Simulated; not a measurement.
# Li4Pb2Zn2, r2SCAN: a self-consistent calculation at fixed positions

Program: an electronic-structure code (development build), plane waves with its own PAW datasets. The cell is disordered. It was generated, and needn't be a real material.

## Input

Lengths are in Å, energies in eV and positions fractional. Keys for the starting density, mixing and convergence are left out.

```yaml
crystal:
  lattice:
    - [5.814383, 0.074589, 0.684112]
    - [0.569038, 5.979941, -0.45415]
    - [-0.304372, -0.102941, 4.850044]
  atoms:
    - { symbol: Li, position: [0.479587, 0.781676, 0.359808] }
    - { symbol: Li, position: [0.368068, 0.523848, 0.84927] }
    - { symbol: Li, position: [0.400262, 0.989587, 0.890257] }
    - { symbol: Li, position: [0.92967, 0.618699, 0.198855] }
    - { symbol: Pb, position: [0.947992, 0.361446, 0.665762] }
    - { symbol: Pb, position: [0.545417, 0.300497, 0.317474] }
    - { symbol: Zn, position: [0.840829, 0.911551, 0.666004] }
    - { symbol: Zn, position: [0.983054, 0.059485, 0.173597] }
kpoints:
  mp_grid: { grid: [3, 3, 4], shift: [0.5, 0.0, 0.5] }
magnetization:
  spin_polarized: false
scf:
  occupations: { method: fermi_dirac }
  lower_state_search: "off"
hamiltonian:
  pseudopotentials: { kind: paw }
  xc: r2scan
basis:
  ecutwfc: 500
```

## Result

- Free energy: -31313.5343 eV per cell, -3914.1918 eV per atom (its zero depends on the PAW datasets)
- Energy extrapolated to zero smearing: -31313.4851 eV per cell
- Valence electrons: 64
- k-points at the start of the run: 18
- Spin: not polarised

Electrons near each atom are the smooth valence density's integral over a sphere (radii in Å: Li 1.40, Pb 1.40, Zn 1.40). The spheres may overlap, only waves up to 11 Å⁻¹ are summed, and the values aren't ionic charges.

| Atom | Electrons |
|---|---|
| Li 1 | 2.54 |
| Li 2 | 2.55 |
| Li 3 | 2.58 |
| Li 4 | 2.60 |
| Pb 5 | 12.07 |
| Pb 6 | 12.10 |
| Zn 7 | 11.08 |
| Zn 8 | 11.14 |

Long-wave Fourier components of the smooth valence density, as its integral over the cell times exp(-iG·r), in electrons:

| h k l | d, Å | Re | Im |
|---|---|---|---|
| 0 1 0 | 5.960 | 6.74 | -13.6 |
| 1 0 0 | 5.815 | 12.4 | 14.6 |
| 0 0 1 | 4.825 | -7.87 | -1.46 |
| 1 1 0 | 4.397 | 9.52 | 4.76 |
| 0 1 -1 | 3.966 | 10.9 | 5.39 |
| 1 -1 0 | 3.962 | 7.41 | 4.57 |
| 1 0 1 | 3.837 | -2.76 | 1.93 |
| 1 0 -1 | 3.600 | 4.37 | -16.1 |
| 0 1 1 | 3.566 | -2.81 | -0.25 |
| 1 1 -1 | 3.301 | 0.85 | 8.94 |
| 1 -1 1 | 3.252 | -9.16 | -5.73 |
| 1 1 1 | 3.201 | 4.50 | -15.3 |
| 0 2 0 | 2.980 | 4.75 | 12.2 |
| 2 0 0 | 2.907 | 19.8 | 14.9 |

This state isn't known to be the ground state.
